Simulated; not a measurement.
# SnCs2Cd6, a composed functional: a self-consistent calculation at fixed positions

Program: an electronic-structure code (development build), plane waves with its own PAW datasets. The cell is a known structure type with other elements put in, then strained and with its atoms displaced. It was generated, and needn't be a real material.

## Input

Lengths are in Å, energies in eV and positions fractional. Keys for the starting density, mixing and convergence are left out.

```yaml
crystal:
  lattice:
    - [-0.31354, 5.289627, 5.218482]
    - [4.909072, -0.198573, 5.103515]
    - [4.747803, 5.01339, -0.037304]
  atoms:
    - { symbol: Sn, position: [0.98959, 0.997134, 0.01019] }
    - { symbol: Cs, position: [0.254674, 0.250483, 0.246075] }
    - { symbol: Cs, position: [0.747026, 0.753362, 0.749634] }
    - { symbol: Cd, position: [0.751239, 0.246315, 0.247168] }
    - { symbol: Cd, position: [0.243969, 0.760297, 0.240554] }
    - { symbol: Cd, position: [0.248038, 0.752245, 0.75296] }
    - { symbol: Cd, position: [0.753995, 0.253604, 0.753413] }
    - { symbol: Cd, position: [0.254647, 0.244485, 0.754605] }
    - { symbol: Cd, position: [0.762334, 0.750537, 0.235616] }
kpoints:
  mp_grid: { grid: [3, 3, 3], shift: [0.5, 0.0, 0.5] }
magnetization:
  spin_polarized: false
scf:
  occupations: { method: cold, width: 0.0543 }
  lower_state_search: "off"
hamiltonian:
  pseudopotentials: { kind: paw }
  xc: { exchange: r2scan, correlation: pbe }
basis:
  ecutwfc: 500
```

## Result

- Free energy: -67010.5511 eV per cell, -7445.6168 eV per atom (its zero depends on the PAW datasets)
- Energy extrapolated to zero smearing: -67010.5501 eV per cell
- Valence electrons: 152
- k-points at the start of the run: 14
- Spin: not polarised

Electrons near each atom are the smooth valence density's integral over a sphere (radii in Å: Sn 1.40, Cs 1.40, Cd 1.40). The spheres may overlap, only waves up to 11 Å⁻¹ are summed, and the values aren't ionic charges.

| Atom | Electrons |
|---|---|
| Sn 1 | 12.86 |
| Cs 2 | 6.73 |
| Cs 3 | 6.73 |
| Cd 4 | 18.80 |
| Cd 5 | 18.76 |
| Cd 6 | 18.76 |
| Cd 7 | 18.74 |
| Cd 8 | 18.72 |
| Cd 9 | 18.80 |

Long-wave Fourier components of the smooth valence density, as its integral over the cell times exp(-iG·r), in electrons:

| h k l | d, Å | Re | Im |
|---|---|---|---|
| 1 0 0 | 6.201 | 13.9 | 0.75 |
| 0 1 0 | 6.018 | 14.1 | 0.20 |
| 0 0 1 | 5.770 | 16.0 | -0.66 |
| 1 1 1 | 5.708 | 13.9 | 0.20 |
| 1 0 1 | 5.233 | 34.2 | -1.67 |
| 1 1 0 | 5.178 | 34.0 | 1.40 |
| 0 1 1 | 4.968 | 33.8 | 0.06 |
| 1 -1 0 | 3.781 | -12.2 | -3.06 |
| 2 1 1 | 3.704 | -12.2 | 3.20 |
| 0 1 -1 | 3.657 | -12.2 | 3.06 |
| 1 0 -1 | 3.638 | -12.2 | 3.14 |
| 1 2 1 | 3.534 | -12.4 | -2.21 |
| 1 1 2 | 3.447 | -12.4 | 0.17 |
| 2 0 1 | 3.244 | 5.77 | 0.49 |

This state isn't known to be the ground state.
